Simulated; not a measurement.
# MnKCs2F6, PBE with spin-orbit coupling: a self-consistent calculation at fixed positions

Program: an electronic-structure code (development build), plane waves with its own PAW datasets. The cell is strained, with displaced atoms. It was generated, and needn't be a real material.

## Input

Lengths are in Å, energies in eV and positions fractional. Keys for the starting density, mixing and convergence are left out.

```yaml
crystal:
  lattice:
    - [-0.14055, 4.774215, 4.52733]
    - [4.525956, -0.053136, 4.439916]
    - [4.585374, 4.746218, -0.112554]
  atoms:
    - { symbol: Mn, position: [0.007607, 0.985584, 0.005487] }
    - { symbol: K, position: [0.504846, 0.492396, 0.504358] }
    - { symbol: Cs, position: [0.249603, 0.252425, 0.247333] }
    - { symbol: Cs, position: [0.747145, 0.74795, 0.751851] }
    - { symbol: F, position: [0.20909, 0.222814, 0.78831] }
    - { symbol: F, position: [0.789522, 0.790048, 0.210525] }
    - { symbol: F, position: [0.79528, 0.207718, 0.207575] }
    - { symbol: F, position: [0.20795, 0.792524, 0.795194] }
    - { symbol: F, position: [0.209982, 0.791407, 0.213742] }
    - { symbol: F, position: [0.778898, 0.219627, 0.776605] }
kpoints:
  mp_grid: { grid: [4, 4, 4], shift: [0.5, 0.0, 0.0] }
magnetization:
  noncollinear: true
  spin_orbit: true
scf:
  occupations: { method: fermi_dirac }
hamiltonian:
  pseudopotentials: { kind: paw_fr }
  xc: pbe
total_charge: 1
basis:
  ecutwfc: 420
```

## Result

- Free energy: -21649.8603 eV per cell, -2164.9860 eV per atom (its zero depends on the PAW datasets)
- Energy extrapolated to zero smearing: -21649.6583 eV per cell
- Valence electrons: 83
- k-points at the start of the run: 32
- Spin: spinor wavefunctions, with every site's spin moment under 0.01 μB

Electrons near each atom are the smooth valence density's integral over a sphere (radii in Å: Mn 1.40, K 1.40, Cs 1.40, F 0.96). The spheres may overlap, only waves up to 11 Å⁻¹ are summed, and the values aren't ionic charges.

| Atom | Electrons |
|---|---|
| Mn 1 | 14.87 |
| K 2 | 7.83 |
| Cs 3 | 6.66 |
| Cs 4 | 6.66 |
| F 5 | 6.62 |
| F 6 | 6.64 |
| F 7 | 6.62 |
| F 8 | 6.64 |
| F 9 | 6.62 |
| F 10 | 6.60 |

Long-wave Fourier components of the smooth valence density, as its integral over the cell times exp(-iG·r), in electrons:

| h k l | d, Å | Re | Im |
|---|---|---|---|
| 1 0 0 | 5.466 | 15.2 | -0.26 |
| 0 0 1 | 5.425 | 15.1 | -0.13 |
| 0 1 0 | 5.324 | 14.5 | 0.48 |
| 1 1 1 | 5.246 | 14.5 | 0.08 |
| 1 0 1 | 4.786 | 21.8 | -2.46 |
| 0 1 1 | 4.622 | 22.7 | 0.38 |
| 1 1 0 | 4.537 | 22.2 | 0.81 |
| 1 -1 0 | 3.354 | 14.7 | -1.93 |
| 1 0 -1 | 3.311 | 14.9 | -0.04 |
| 0 1 -1 | 3.302 | 13.9 | 2.93 |
| 1 1 2 | 3.296 | 14.2 | -1.09 |
| 2 1 1 | 3.283 | 13.8 | -1.24 |
| 1 2 1 | 3.169 | 13.7 | 2.19 |
| 2 0 1 | 2.884 | 4.26 | -1.57 |

A later search on this cell and these settings reached a state 178 meV per atom lower, so the state above isn't the ground state.
